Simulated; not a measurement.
# Ir4Se8, a composed functional: a self-consistent calculation at fixed positions

Program: an electronic-structure code (development build), plane waves with its own PAW datasets. The cell is a known structure type with other elements put in, at an estimated volume. It was generated, and needn't be a real material.

## Input

Lengths are in Å, energies in eV and positions fractional. Keys for the starting density, mixing and convergence are left out.

```yaml
crystal:
  lattice:
    - [5.90250454, 0.0, 0.0]
    - [0.0, 5.90250454, 0.0]
    - [0.0, 0.0, 5.90250454]
  atoms:
    - { symbol: Ir, position: [0.0, 0.0, 0.0] }
    - { symbol: Ir, position: [0.5, 0.0, 0.5] }
    - { symbol: Ir, position: [0.5, 0.5, 0.0] }
    - { symbol: Ir, position: [0.0, 0.5, 0.5] }
    - { symbol: Se, position: [0.384, 0.384, 0.384] }
    - { symbol: Se, position: [0.116, 0.616, 0.884] }
    - { symbol: Se, position: [0.884, 0.116, 0.616] }
    - { symbol: Se, position: [0.616, 0.884, 0.116] }
    - { symbol: Se, position: [0.616, 0.616, 0.616] }
    - { symbol: Se, position: [0.884, 0.384, 0.116] }
    - { symbol: Se, position: [0.116, 0.884, 0.384] }
    - { symbol: Se, position: [0.384, 0.116, 0.884] }
kpoints:
  mp_grid: { grid: [3, 3, 3], shift: [0.5, 0.5, 0.5] }
magnetization:
  spin_polarized: false
scf:
  occupations: { method: gaussian, width: 0.1955 }
  lower_state_search: "off"
hamiltonian:
  pseudopotentials: { kind: paw }
  xc:
    exchange: { pbe: { weight: 1.0, kappa: 0.451, mu: 0.2798 } }
    correlation: pbesol
basis:
  ecutwfc: 420
```

## Result

- Free energy: -91992.6936 eV per cell, -7666.0578 eV per atom (its zero depends on the PAW datasets)
- Energy extrapolated to zero smearing: -91992.5940 eV per cell
- Valence electrons: 196
- k-points at the start of the run: 4
- Spin: not polarised

Electrons near each atom are the smooth valence density's integral over a sphere (radii in Å: Ir 1.40, Se 1.40). The spheres may overlap, only waves up to 11 Å⁻¹ are summed, and the values aren't ionic charges.

| Atom | Electrons |
|---|---|
| Ir 1 | 16.27 |
| Ir 2 | 16.27 |
| Ir 3 | 16.27 |
| Ir 4 | 16.27 |
| Se 5 | 15.35 |
| Se 6 | 15.35 |
| Se 7 | 15.35 |
| Se 8 | 15.35 |
| Se 9 | 15.35 |
| Se 10 | 15.35 |
| Se 11 | 15.35 |
| Se 12 | 15.35 |

Long-wave Fourier components of the smooth valence density, as its integral over the cell times exp(-iG·r), in electrons:

| h k l | d, Å | Re | Im |
|---|---|---|---|
| 1 1 1 | 3.408 | 5.92 | 0.00 |
| 1 1 -1 | 3.408 | 5.92 | 0.00 |
| 1 -1 1 | 3.408 | 5.92 | 0.00 |
| 1 -1 -1 | 3.408 | 5.92 | 0.00 |
| 0 0 2 | 2.951 | 48.9 | 0.00 |
| 0 2 0 | 2.951 | 48.9 | 0.00 |
| 2 0 0 | 2.951 | 48.9 | 0.00 |
| 0 2 1 | 2.640 | 52.5 | 0.00 |
| 0 2 -1 | 2.640 | -52.5 | 0.00 |
| 1 0 2 | 2.640 | 52.5 | 0.00 |
| 1 0 -2 | 2.640 | -52.5 | 0.00 |
| 2 1 0 | 2.640 | 52.5 | 0.00 |
| 2 -1 0 | 2.640 | -52.5 | 0.00 |
| 1 1 2 | 2.410 | -36.6 | 0.00 |

This state isn't known to be the ground state.
